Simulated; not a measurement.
# YbPt3, r2SCAN: a self-consistent calculation at fixed positions

Program: an electronic-structure code (development build), plane waves with its own PAW datasets. The cell is a known structure type with other elements put in, then strained and with its atoms displaced. It was generated, and needn't be a real material.

## Input

Lengths are in Å, energies in eV and positions fractional. Keys for the starting density, mixing and convergence are left out.

```yaml
crystal:
  lattice:
    - [4.116565, -0.011721, 0.012443]
    - [-0.011721, 4.157795, -0.032716]
    - [0.012443, -0.032716, 4.119705]
  atoms:
    - { symbol: Yb, position: [0.004026, 0.980419, 0.996212] }
    - { symbol: Pt, position: [0.002502, 0.516896, 0.520586] }
    - { symbol: Pt, position: [0.527386, 0.997483, 0.493855] }
    - { symbol: Pt, position: [0.53219, 0.537763, 0.975071] }
kpoints:
  mp_grid: { grid: [5, 4, 5], shift: [0.0, 0.0, 0.0] }
magnetization:
  spin_polarized: true
scf:
  occupations: { method: fermi_dirac }
hamiltonian:
  pseudopotentials: { kind: paw }
  xc: r2scan
basis:
  ecutwfc: 500
```

## Result

- Free energy: -51419.3830 eV per cell, -12854.8458 eV per atom (its zero depends on the PAW datasets)
- Energy extrapolated to zero smearing: -51419.3063 eV per cell
- Valence electrons: 78
- k-points at the start of the run: 51
- Spin: collinear
- Total spin moment of the cell: about -0.8 μB

Electrons near each atom are the smooth valence density's integral over a sphere (radii in Å: Yb 1.40, Pt 1.40). The spheres may overlap, only waves up to 11 Å⁻¹ are summed, and the values aren't ionic charges. The spin moments are the program's own, from other spheres that don't overlap.

| Atom | Electrons | Spin moment, μB |
|---|---|---|
| Yb 1 | 22.22 | -0.66 |
| Pt 2 | 17.02 | -0.03 |
| Pt 3 | 17.00 | -0.02 |
| Pt 4 | 17.04 | -0.03 |

Long-wave Fourier components of the smooth valence density, as the integral over the cell of the density times exp(-iG·r), in electrons:

| h k l | d, Å | Re | Im |
|---|---|---|---|
| 0 1 0 | 4.157 | 5.80 | 7.28 |
| 0 0 1 | 4.119 | 5.42 | 3.82 |
| 1 0 0 | 4.117 | 5.94 | 4.40 |
| 0 1 -1 | 2.950 | 6.22 | 6.24 |
| 1 -1 0 | 2.933 | 5.52 | -0.99 |
| 1 0 1 | 2.921 | 5.50 | 0.62 |
| 1 1 0 | 2.917 | 4.59 | 0.03 |
| 0 1 1 | 2.903 | 5.05 | 0.19 |
| 1 0 -1 | 2.903 | 5.95 | -0.49 |
| 1 -1 1 | 2.407 | 39.1 | -1.72 |
| 1 1 -1 | 2.388 | 37.4 | -5.26 |
| 1 1 1 | 2.373 | 38.0 | -3.71 |
| 1 -1 -1 | 2.372 | 38.1 | -3.42 |
| 0 2 0 | 2.079 | 31.5 | -1.35 |

This state isn't known to be the ground state.
